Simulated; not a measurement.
# Te2Yb2Ge2, a composed functional: a self-consistent calculation at fixed positions

Program: an electronic-structure code (development build), plane waves with its own PAW datasets. The cell is a known structure type with other elements put in, at an estimated volume. It was generated, and needn't be a real material.

## Input

Lengths are in Å, energies in eV and positions fractional. Keys for the starting density, mixing and convergence are left out.

```yaml
crystal:
  lattice:
    - [2.317085, 4.013304, 0.0]
    - [-2.317085, 4.013304, 0.0]
    - [0.0, 0.0, 7.741581]
  atoms:
    - { symbol: Te, position: [0.3333, 0.3334, 0.7119] }
    - { symbol: Te, position: [0.6666, 0.6667, 0.2119] }
    - { symbol: Yb, position: [0.0, 0.0, 0.0] }
    - { symbol: Yb, position: [0.0, 0.0, 0.5] }
    - { symbol: Ge, position: [0.3333, 0.3334, 0.2752] }
    - { symbol: Ge, position: [0.6666, 0.6667, 0.7752] }
kpoints:
  mp_grid: { grid: [5, 5, 3], shift: [0.0, 0.0, 0.5] }
magnetization:
  spin_polarized: false
scf:
  occupations: { method: fermi_dirac }
  lower_state_search: "off"
hamiltonian:
  pseudopotentials: { kind: paw }
  xc:
    exchange: { pbe: { weight: 1.0, kappa: 0.774, mu: 0.1217 } }
    correlation: { pbe: { weight: 1.0, beta: 0.0568 } }
basis:
  ecutwfc: 420
```

## Result

- Free energy: -49620.7393 eV per cell, -8270.1232 eV per atom (its zero depends on the PAW datasets)
- Energy extrapolated to zero smearing: -49620.6602 eV per cell
- Valence electrons: 108
- k-points at the start of the run: 24
- Spin: not polarised

Electrons near each atom are the smooth valence density's integral over a sphere (radii in Å: Te 1.40, Yb 1.40, Ge 1.40). The spheres may overlap, only waves up to 11 Å⁻¹ are summed, and the values aren't ionic charges.

| Atom | Electrons |
|---|---|
| Te 1 | 14.18 |
| Te 2 | 14.18 |
| Yb 3 | 22.02 |
| Yb 4 | 22.02 |
| Ge 5 | 12.94 |
| Ge 6 | 12.94 |

Long-wave Fourier components of the smooth valence density, as its integral over the cell times exp(-iG·r), in electrons:

| h k l | d, Å | Re | Im |
|---|---|---|---|
| 1 0 0 | 4.013 | 15.2 | -0.01 |
| 0 1 0 | 4.013 | 15.2 | 0.01 |
| 1 1 0 | 4.013 | 15.2 | 0.00 |
| 0 0 2 | 3.871 | -3.59 | -3.64 |
| 1 0 1 | 3.563 | -0.08 | 7.24 |
| 1 0 -1 | 3.563 | 0.07 | 7.24 |
| 0 1 1 | 3.563 | -0.07 | 7.24 |
| 0 1 -1 | 3.563 | 0.08 | 7.24 |
| 1 1 1 | 3.563 | 0.08 | -7.24 |
| 1 1 -1 | 3.563 | -0.08 | -7.24 |
| 1 0 2 | 2.786 | 47.9 | 1.14 |
| 1 0 -2 | 2.786 | 47.9 | -1.13 |
| 0 1 2 | 2.786 | 47.9 | 1.13 |
| 0 1 -2 | 2.786 | 47.9 | -1.14 |

This state isn't known to be the ground state.
